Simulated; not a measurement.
# Ta4Se8Ga, a composed functional: a self-consistent calculation at fixed positions

Program: an electronic-structure code (development build), plane waves with its own PAW datasets. The cell is a known structure type with other elements put in, then strained and with its atoms displaced. It was generated, and needn't be a real material.

## Input

Lengths are in Å, energies in eV and positions fractional. Keys for the starting density, mixing and convergence are left out.

```yaml
crystal:
  lattice:
    - [-0.005074, 5.320096, 5.185623]
    - [5.270285, 0.009765, 5.170783]
    - [5.340813, 5.375784, -0.060762]
  atoms:
    - { symbol: Ta, position: [0.409492, 0.403974, 0.390116] }
    - { symbol: Ta, position: [0.801532, 0.407556, 0.412296] }
    - { symbol: Ta, position: [0.405402, 0.374844, 0.81788] }
    - { symbol: Ta, position: [0.388842, 0.833792, 0.402858] }
    - { symbol: Se, position: [0.646229, 0.624154, 0.640562] }
    - { symbol: Se, position: [0.088286, 0.665179, 0.629878] }
    - { symbol: Se, position: [0.645135, 0.640439, 0.085586] }
    - { symbol: Se, position: [0.645246, 0.08166, 0.632724] }
    - { symbol: Se, position: [0.107868, 0.126525, 0.152447] }
    - { symbol: Se, position: [0.573456, 0.135259, 0.152743] }
    - { symbol: Se, position: [0.138727, 0.112032, 0.61321] }
    - { symbol: Se, position: [0.10244, 0.610049, 0.153939] }
    - { symbol: Ga, position: [0.018668, 0.978472, 0.011377] }
kpoints:
  mp_grid: { grid: [3, 3, 3], shift: [0.5, 0.5, 0.5] }
magnetization:
  spin_polarized: false
scf:
  occupations: { method: cold, width: 0.0114 }
  lower_state_search: "off"
hamiltonian:
  pseudopotentials: { kind: paw }
  xc: { exchange: r2scan, correlation: pbe }
basis:
  ecutwfc: 500
```

## Result

- Free energy: -87389.7139 eV per cell, -6722.2857 eV per atom (its zero depends on the PAW datasets)
- Energy extrapolated to zero smearing: -87389.7138 eV per cell
- Valence electrons: 193
- k-points at the start of the run: 14
- Spin: not polarised

Electrons near each atom are the smooth valence density's integral over a sphere (radii in Å: Ta 1.40, Se 1.40, Ga 1.40). The spheres may overlap, only waves up to 11 Å⁻¹ are summed, and the values aren't ionic charges.

| Atom | Electrons |
|---|---|
| Ta 1 | 11.00 |
| Ta 2 | 11.18 |
| Ta 3 | 10.97 |
| Ta 4 | 11.10 |
| Se 5 | 15.27 |
| Se 6 | 15.15 |
| Se 7 | 15.14 |
| Se 8 | 15.20 |
| Se 9 | 15.16 |
| Se 10 | 15.20 |
| Se 11 | 15.16 |
| Se 12 | 15.23 |
| Ga 13 | 12.14 |

Long-wave Fourier components of the smooth valence density, as its integral over the cell times exp(-iG·r), in electrons:

| h k l | d, Å | Re | Im |
|---|---|---|---|
| 0 0 1 | 6.175 | -12.9 | -10.7 |
| 1 0 0 | 6.090 | -6.31 | -5.38 |
| 1 1 1 | 6.080 | -9.65 | 9.87 |
| 0 1 0 | 6.067 | -3.25 | -3.28 |
| 1 0 1 | 5.343 | 7.43 | -2.48 |
| 0 1 1 | 5.307 | 5.70 | 0.63 |
| 1 1 0 | 5.208 | 9.28 | -0.78 |
| 1 1 2 | 3.788 | 13.5 | -5.26 |
| 0 1 -1 | 3.745 | 12.1 | -0.21 |
| 1 0 -1 | 3.744 | 14.7 | 1.61 |
| 1 -1 0 | 3.743 | 14.5 | -15.6 |
| 2 1 1 | 3.713 | 14.3 | -3.73 |
| 1 2 1 | 3.691 | 12.1 | -1.26 |
| 1 0 2 | 3.235 | 15.0 | -12.8 |

This state isn't known to be the ground state.
